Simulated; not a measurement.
# Ru2Cl4, a composed functional: a self-consistent calculation at fixed positions

Program: an electronic-structure code (development build), plane waves with its own PAW datasets. The cell is a known structure type with other elements put in, at an estimated volume. It was generated, and needn't be a real material.

## Input

Lengths are in Å, energies in eV and positions fractional. Keys for the starting density, mixing and convergence are left out.

```yaml
crystal:
  lattice:
    - [5.63406635, 0.0, 0.0]
    - [0.0, 5.63406635, 0.0]
    - [0.0, 0.0, 3.65908692]
  atoms:
    - { symbol: Ru, position: [0.0, 0.0, 0.0] }
    - { symbol: Ru, position: [0.5, 0.5, 0.5] }
    - { symbol: Cl, position: [0.30604, 0.30604, 0.0] }
    - { symbol: Cl, position: [0.19396, 0.80604, 0.5] }
    - { symbol: Cl, position: [0.69396, 0.69396, 0.0] }
    - { symbol: Cl, position: [0.80604, 0.19396, 0.5] }
kpoints:
  mp_grid: { grid: [3, 3, 5], shift: [0.0, 0.0, 0.5] }
magnetization:
  spin_polarized: false
scf:
  occupations: { method: fermi_dirac }
  lower_state_search: "off"
hamiltonian:
  pseudopotentials: { kind: paw }
  xc: { exchange: slater, correlation: vwn5 }
basis:
  ecutwfc: 420
```

## Result

- Free energy: -15696.0891 eV per cell, -2616.0149 eV per atom (its zero depends on the PAW datasets)
- Energy extrapolated to zero smearing: -15696.0097 eV per cell
- Valence electrons: 60
- k-points at the start of the run: 9
- Spin: not polarised

Electrons near each atom are the smooth valence density's integral over a sphere (radii in Å: Ru 1.40, Cl 1.28). The spheres may overlap, only waves up to 11 Å⁻¹ are summed, and the values aren't ionic charges.

| Atom | Electrons |
|---|---|
| Ru 1 | 15.15 |
| Ru 2 | 15.15 |
| Cl 3 | 6.30 |
| Cl 4 | 6.30 |
| Cl 5 | 6.30 |
| Cl 6 | 6.30 |

Long-wave Fourier components of the smooth valence density, as its integral over the cell times exp(-iG·r), in electrons:

| h k l | d, Å | Re | Im |
|---|---|---|---|
| 1 1 0 | 3.984 | 25.6 | 0.00 |
| 1 -1 0 | 3.984 | 25.6 | 0.00 |
| 0 1 1 | 3.069 | 14.7 | 0.00 |
| 0 1 -1 | 3.069 | 14.7 | 0.00 |
| 1 0 1 | 3.069 | 14.7 | 0.00 |
| 1 0 -1 | 3.069 | 14.7 | 0.00 |
| 0 2 0 | 2.817 | 8.76 | 0.00 |
| 2 0 0 | 2.817 | 8.76 | 0.00 |
| 1 1 1 | 2.695 | -10.2 | 0.00 |
| 1 1 -1 | 2.695 | -10.2 | 0.00 |
| 1 -1 1 | 2.695 | 10.2 | 0.00 |
| 1 -1 -1 | 2.695 | 10.2 | 0.00 |
| 1 2 0 | 2.520 | 6.22 | 0.00 |
| 1 -2 0 | 2.520 | -6.22 | 0.00 |

This state isn't known to be the ground state.
